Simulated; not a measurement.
# Ag4Tl2, r2SCAN with spin-orbit coupling: a self-consistent calculation at fixed positions

Program: an electronic-structure code (development build), plane waves with its own PAW datasets. The cell is a known structure type with other elements put in, at an estimated volume. It was generated, and needn't be a real material.

## Input

Lengths are in Å, energies in eV and positions fractional. Keys for the starting density, mixing and convergence are left out.

```yaml
crystal:
  lattice:
    - [4.273743, 0.0, 0.0]
    - [0.0, 4.273743, 0.0]
    - [0.0, 0.0, 6.520883]
  atoms:
    - { symbol: Ag, position: [0.0, 0.0, 0.0] }
    - { symbol: Ag, position: [0.5, 0.5, 0.0] }
    - { symbol: Ag, position: [0.0, 0.5, 0.27] }
    - { symbol: Ag, position: [0.5, 0.0, 0.73] }
    - { symbol: Tl, position: [0.0, 0.5, 0.7] }
    - { symbol: Tl, position: [0.5, 0.0, 0.3] }
kpoints:
  mp_grid: { grid: [4, 4, 3], shift: [0.0, 0.0, 0.0] }
magnetization:
  noncollinear: true
  spin_orbit: true
scf:
  occupations: { method: fermi_dirac, width: 0.0152 }
hamiltonian:
  pseudopotentials: { kind: paw_fr }
  xc: r2scan
basis:
  ecutwfc: 500
```

## Result

- Free energy: -53235.3632 eV per cell, -8872.5605 eV per atom (its zero depends on the PAW datasets)
- Energy extrapolated to zero smearing: -53235.3612 eV per cell
- Valence electrons: 102
- k-points at the start of the run: 12
- Spin: spinor wavefunctions, with every site's spin moment under 0.01 μB

Electrons near each atom are the smooth valence density's integral over a sphere (radii in Å: Ag 1.40, Tl 1.40). The spheres may overlap, only waves up to 11 Å⁻¹ are summed, and the values aren't ionic charges.

| Atom | Electrons |
|---|---|
| Ag 1 | 18.21 |
| Ag 2 | 18.21 |
| Ag 3 | 18.14 |
| Ag 4 | 18.14 |
| Tl 5 | 11.39 |
| Tl 6 | 11.39 |

Long-wave Fourier components of the smooth valence density, as its integral over the cell times exp(-iG·r), in electrons:

| h k l | d, Å | Re | Im |
|---|---|---|---|
| 0 0 1 | 6.521 | 23.3 | 0.00 |
| 0 1 1 | 3.575 | 0.00 | 12.5 |
| 0 1 -1 | 3.575 | 0.00 | -12.5 |
| 1 0 1 | 3.575 | 0.00 | -12.5 |
| 1 0 -1 | 3.575 | 0.00 | 12.5 |
| 0 0 2 | 3.260 | -11.2 | 0.00 |
| 1 1 0 | 3.022 | -13.9 | 0.00 |
| 1 -1 0 | 3.022 | -13.9 | 0.00 |
| 1 1 1 | 2.742 | 30.3 | 0.00 |
| 1 1 -1 | 2.742 | 30.3 | 0.00 |
| 1 -1 1 | 2.742 | 30.3 | 0.00 |
| 1 -1 -1 | 2.742 | 30.3 | 0.00 |
| 0 1 2 | 2.592 | 0.00 | 1.27 |
| 0 1 -2 | 2.592 | 0.00 | -1.27 |

This state isn't known to be the ground state.
